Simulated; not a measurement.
# Os, a composed functional: a self-consistent calculation at fixed positions

Program: an electronic-structure code (development build), plane waves with its own PAW datasets. The cell is a known structure type with other elements put in, then strained and with its atoms displaced. It was generated, and needn't be a real material.

## Input

Lengths are in Å, energies in eV and positions fractional. Keys for the starting density, mixing and convergence are left out.

```yaml
crystal:
  lattice:
    - [0.002211, 1.939736, 1.954223]
    - [1.936648, 0.005718, 1.950715]
    - [1.94123, 1.940811, 0.001136]
  atoms:
    - { symbol: Os, position: [0.028896, 0.047309, 0.870255] }
kpoints:
  mp_grid: { grid: [8, 8, 8], shift: [0.0, 0.0, 0.5] }
magnetization:
  spin_polarized: false
scf:
  occupations: { method: fermi_dirac }
  lower_state_search: "off"
hamiltonian:
  pseudopotentials: { kind: paw }
  xc: { exchange: { slater: 0.87, pbe: 0.13 }, correlation: pbe }
basis:
  ecutwfc: 420
```

## Result

- Free energy: -11076.1715 eV per cell, -11076.1715 eV per atom (its zero depends on the PAW datasets)
- Energy extrapolated to zero smearing: -11076.1576 eV per cell
- Valence electrons: 16
- k-points at the start of the run: 256
- Spin: not polarised

Electrons near each atom are the smooth valence density's integral over a sphere (radii in Å: Os 1.40). The spheres may overlap, only waves up to 11 Å⁻¹ are summed, and the values aren't ionic charges.

| Atom | Electrons |
|---|---|
| Os 1 | 15.02 |

Long-wave Fourier components of the smooth valence density, as its integral over the cell times exp(-iG·r), in electrons:

| h k l | d, Å | Re | Im |
|---|---|---|---|
| 1 1 1 | 2.246 | 5.79 | 2.03 |
| 0 0 1 | 2.245 | 4.21 | 4.47 |
| 1 0 0 | 2.243 | 6.02 | -1.11 |
| 0 1 0 | 2.237 | 5.83 | -1.79 |
| 1 1 0 | 1.952 | 4.27 | -2.21 |
| 0 1 1 | 1.938 | 4.12 | 2.35 |
| 1 0 1 | 1.937 | 3.82 | 2.80 |
| 2 1 1 | 1.377 | 1.95 | 0.30 |
| 1 0 -1 | 1.376 | 1.07 | -1.65 |
| 1 2 1 | 1.374 | 1.96 | 0.08 |
| 0 1 -1 | 1.373 | 0.87 | -1.75 |
| 1 1 2 | 1.373 | 0.80 | 1.79 |
| 1 -1 0 | 1.368 | 1.91 | 0.22 |
| 2 1 0 | 1.176 | 0.78 | -0.60 |

This state isn't known to be the ground state.
